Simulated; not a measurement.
# SK3F6, a composed functional: a self-consistent calculation at fixed positions

Program: an electronic-structure code (development build), plane waves with its own PAW datasets. The cell is a known structure type with other elements put in, at an estimated volume. It was generated, and needn't be a real material.

## Input

Lengths are in Å, energies in eV and positions fractional. Keys for the starting density, mixing and convergence are left out.

```yaml
crystal:
  lattice:
    - [0.0, 4.453407, 4.453407]
    - [4.453407, 0.0, 4.453407]
    - [4.453407, 4.453407, 0.0]
  atoms:
    - { symbol: S, position: [0.0, 0.0, 0.0] }
    - { symbol: K, position: [0.25, 0.25, 0.25] }
    - { symbol: K, position: [0.75, 0.75, 0.75] }
    - { symbol: K, position: [0.5, 0.5, 0.5] }
    - { symbol: F, position: [0.7971, 0.2029, 0.2029] }
    - { symbol: F, position: [0.2029, 0.7971, 0.2029] }
    - { symbol: F, position: [0.2029, 0.7971, 0.7971] }
    - { symbol: F, position: [0.7971, 0.2029, 0.7971] }
    - { symbol: F, position: [0.2029, 0.2029, 0.7971] }
    - { symbol: F, position: [0.7971, 0.7971, 0.2029] }
kpoints:
  mp_grid: { grid: [4, 4, 4], shift: [0.0, 0.0, 0.0] }
magnetization:
  spin_polarized: false
scf:
  occupations: { method: gaussian, width: 0.2532 }
  lower_state_search: "off"
hamiltonian:
  pseudopotentials: { kind: paw }
  xc: { exchange: { slater: 0.18, rpbe: 0.82 }, correlation: pbe }
basis:
  ecutwfc: 420
```

## Result

- Free energy: -10321.5790 eV per cell, -1032.1579 eV per atom (its zero depends on the PAW datasets)
- Energy extrapolated to zero smearing: -10321.5323 eV per cell
- Valence electrons: 75
- k-points at the start of the run: 8
- Spin: not polarised

Electrons near each atom are the smooth valence density's integral over a sphere (radii in Å: S 1.32, K 1.40, F 0.96). The spheres may overlap, only waves up to 11 Å⁻¹ are summed, and the values aren't ionic charges.

| Atom | Electrons |
|---|---|
| S 1 | 6.49 |
| K 2 | 7.80 |
| K 3 | 7.80 |
| K 4 | 7.90 |
| F 5 | 6.73 |
| F 6 | 6.73 |
| F 7 | 6.73 |
| F 8 | 6.73 |
| F 9 | 6.73 |
| F 10 | 6.73 |

Long-wave Fourier components of the smooth valence density, as its integral over the cell times exp(-iG·r), in electrons:

| h k l | d, Å | Re | Im |
|---|---|---|---|
| 0 0 1 | 5.142 | 8.46 | 0.00 |
| 0 1 0 | 5.142 | 8.46 | 0.00 |
| 1 0 0 | 5.142 | 8.46 | 0.00 |
| 1 1 1 | 5.142 | 8.46 | 0.00 |
| 0 1 1 | 4.453 | 12.0 | 0.00 |
| 1 0 1 | 4.453 | 12.0 | 0.00 |
| 1 1 0 | 4.453 | 12.0 | 0.00 |
| 0 1 -1 | 3.149 | 10.8 | 0.00 |
| 1 0 -1 | 3.149 | 10.8 | 0.00 |
| 1 1 2 | 3.149 | 10.8 | 0.00 |
| 1 2 1 | 3.149 | 10.8 | 0.00 |
| 1 -1 0 | 3.149 | 10.8 | 0.00 |
| 2 1 1 | 3.149 | 10.8 | 0.00 |
| 1 1 -1 | 2.686 | -4.66 | 0.00 |

This state isn't known to be the ground state.
